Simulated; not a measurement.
# Co2Ag4O6, PBE: a self-consistent calculation at fixed positions

Program: an electronic-structure code (development build), plane waves with its own PAW datasets. The cell is a known structure type with other elements put in, at an estimated volume. It was generated, and needn't be a real material.

## Input

Lengths are in Å, energies in eV and positions fractional. Keys for the starting density, mixing and convergence are left out.

```yaml
crystal:
  lattice:
    - [10.185023, 0.0, 0.0]
    - [0.0, 4.308594, 0.0]
    - [0.0, 0.0, 3.461944]
  atoms:
    - { symbol: Co, position: [0.25, 0.25, 0.3432] }
    - { symbol: Co, position: [0.75, 0.75, 0.6568] }
    - { symbol: Ag, position: [0.0843, 0.75, 0.8067] }
    - { symbol: Ag, position: [0.4157, 0.75, 0.8067] }
    - { symbol: Ag, position: [0.5843, 0.25, 0.1933] }
    - { symbol: Ag, position: [0.9157, 0.25, 0.1933] }
    - { symbol: O, position: [0.25, 0.75, 0.437] }
    - { symbol: O, position: [0.75, 0.25, 0.563] }
    - { symbol: O, position: [0.09, 0.25, 0.866] }
    - { symbol: O, position: [0.41, 0.25, 0.866] }
    - { symbol: O, position: [0.59, 0.75, 0.134] }
    - { symbol: O, position: [0.91, 0.75, 0.134] }
kpoints:
  mp_grid: { grid: [2, 4, 5], shift: [0.5, 0.5, 0.0] }
magnetization:
  spin_polarized: false
scf:
  occupations: { method: gaussian, width: 0.0128 }
  lower_state_search: "off"
hamiltonian:
  pseudopotentials: { kind: paw }
  xc: pbe
basis:
  ecutwfc: 420
```

## Result

- Free energy: -44003.5381 eV per cell, -3666.9615 eV per atom (its zero depends on the PAW datasets)
- Energy extrapolated to zero smearing: -44003.5372 eV per cell
- Valence electrons: 146
- k-points at the start of the run: 6
- Spin: not polarised

Electrons near each atom are the smooth valence density's integral over a sphere (radii in Å: Co 1.39, Ag 1.40, O 0.95). The spheres may overlap, only waves up to 11 Å⁻¹ are summed, and the values aren't ionic charges.

| Atom | Electrons |
|---|---|
| Co 1 | 16.03 |
| Co 2 | 16.03 |
| Ag 3 | 18.17 |
| Ag 4 | 18.17 |
| Ag 5 | 18.17 |
| Ag 6 | 18.17 |
| O 7 | 5.54 |
| O 8 | 5.54 |
| O 9 | 5.53 |
| O 10 | 5.53 |
| O 11 | 5.53 |
| O 12 | 5.53 |

Long-wave Fourier components of the smooth valence density, as its integral over the cell times exp(-iG·r), in electrons:

| h k l | d, Å | Re | Im |
|---|---|---|---|
| 2 0 0 | 5.093 | 0.10 | 0.00 |
| 1 1 0 | 3.968 | 1.14 | 0.00 |
| 1 -1 0 | 3.968 | -1.14 | 0.00 |
| 0 0 1 | 3.462 | 8.41 | 0.00 |
| 1 0 1 | 3.278 | 7.39 | 0.00 |
| 1 0 -1 | 3.278 | -7.39 | 0.00 |
| 2 0 1 | 2.863 | 34.3 | 0.00 |
| 2 0 -1 | 2.863 | 34.3 | 0.00 |
| 0 1 1 | 2.699 | -47.8 | 0.00 |
| 0 1 -1 | 2.699 | 47.8 | 0.00 |
| 3 1 0 | 2.667 | 45.3 | 0.00 |
| 3 -1 0 | 2.667 | -45.3 | 0.00 |
| 1 1 1 | 2.609 | 7.79 | 0.00 |
| 1 1 -1 | 2.609 | 7.79 | 0.00 |

This state isn't known to be the ground state.
